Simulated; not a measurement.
# Ga2N2, a composed functional: a self-consistent calculation at fixed positions

Program: an electronic-structure code (development build), plane waves with its own PAW datasets. The cell is strained, with displaced atoms. It was generated, and needn't be a real material.

## Input

Lengths are in Å, energies in eV and positions fractional. Keys for the starting density, mixing and convergence are left out.

```yaml
crystal:
  lattice:
    - [1.513648, 2.761205, -0.073717]
    - [-1.585241, 2.802539, -0.052951]
    - [-0.033734, -0.118805, 5.215405]
  atoms:
    - { symbol: Ga, position: [0.16746, 0.412934, 0.982721] }
    - { symbol: Ga, position: [0.64745, 0.682965, 0.51885] }
    - { symbol: "N", position: [0.324771, 0.361927, 0.405632] }
    - { symbol: "N", position: [0.629565, 0.687409, 0.850181] }
kpoints:
  mp_grid: { grid: [7, 7, 4], shift: [0.0, 0.0, 0.5] }
magnetization:
  spin_polarized: false
scf:
  occupations: { method: fermi_dirac }
  lower_state_search: "off"
hamiltonian:
  pseudopotentials: { kind: paw }
  xc: { exchange: rpw86, correlation: pbe }
basis:
  ecutwfc: 420
```

## Result

- Free energy: -8402.8592 eV per cell, -2100.7148 eV per atom (its zero depends on the PAW datasets)
- Energy extrapolated to zero smearing: -8402.8592 eV per cell
- Valence electrons: 36
- k-points at the start of the run: 98
- Spin: not polarised

Electrons near each atom are the smooth valence density's integral over a sphere (radii in Å: Ga 1.40, N 1.02). The spheres may overlap, only waves up to 11 Å⁻¹ are summed, and the values aren't ionic charges.

| Atom | Electrons |
|---|---|
| Ga 1 | 13.21 |
| Ga 2 | 13.57 |
| N 3 | 5.01 |
| N 4 | 5.41 |

Long-wave Fourier components of the smooth valence density, as its integral over the cell times exp(-iG·r), in electrons:

| h k l | d, Å | Re | Im |
|---|---|---|---|
| 0 0 1 | 5.211 | -1.12 | 3.63 |
| 1 1 0 | 2.779 | -14.5 | -3.39 |
| 0 1 0 | 2.737 | -14.2 | 3.96 |
| 1 0 0 | 2.676 | -4.59 | -1.02 |
| 0 0 2 | 2.606 | 16.5 | 5.74 |
| 1 1 -1 | 2.500 | -7.09 | 8.73 |
| 0 1 -1 | 2.433 | 1.14 | -7.02 |
| 1 0 -1 | 2.414 | 11.7 | -8.86 |
| 0 1 1 | 2.413 | -6.42 | -9.01 |
| 1 1 1 | 2.407 | 1.11 | 5.50 |
| 1 0 1 | 2.348 | 5.39 | -10.7 |
| 1 1 -2 | 1.946 | -7.08 | 0.68 |
| 1 0 -2 | 1.899 | -3.29 | -1.20 |
| 0 1 -2 | 1.897 | -10.3 | 3.85 |

This state isn't known to be the ground state.
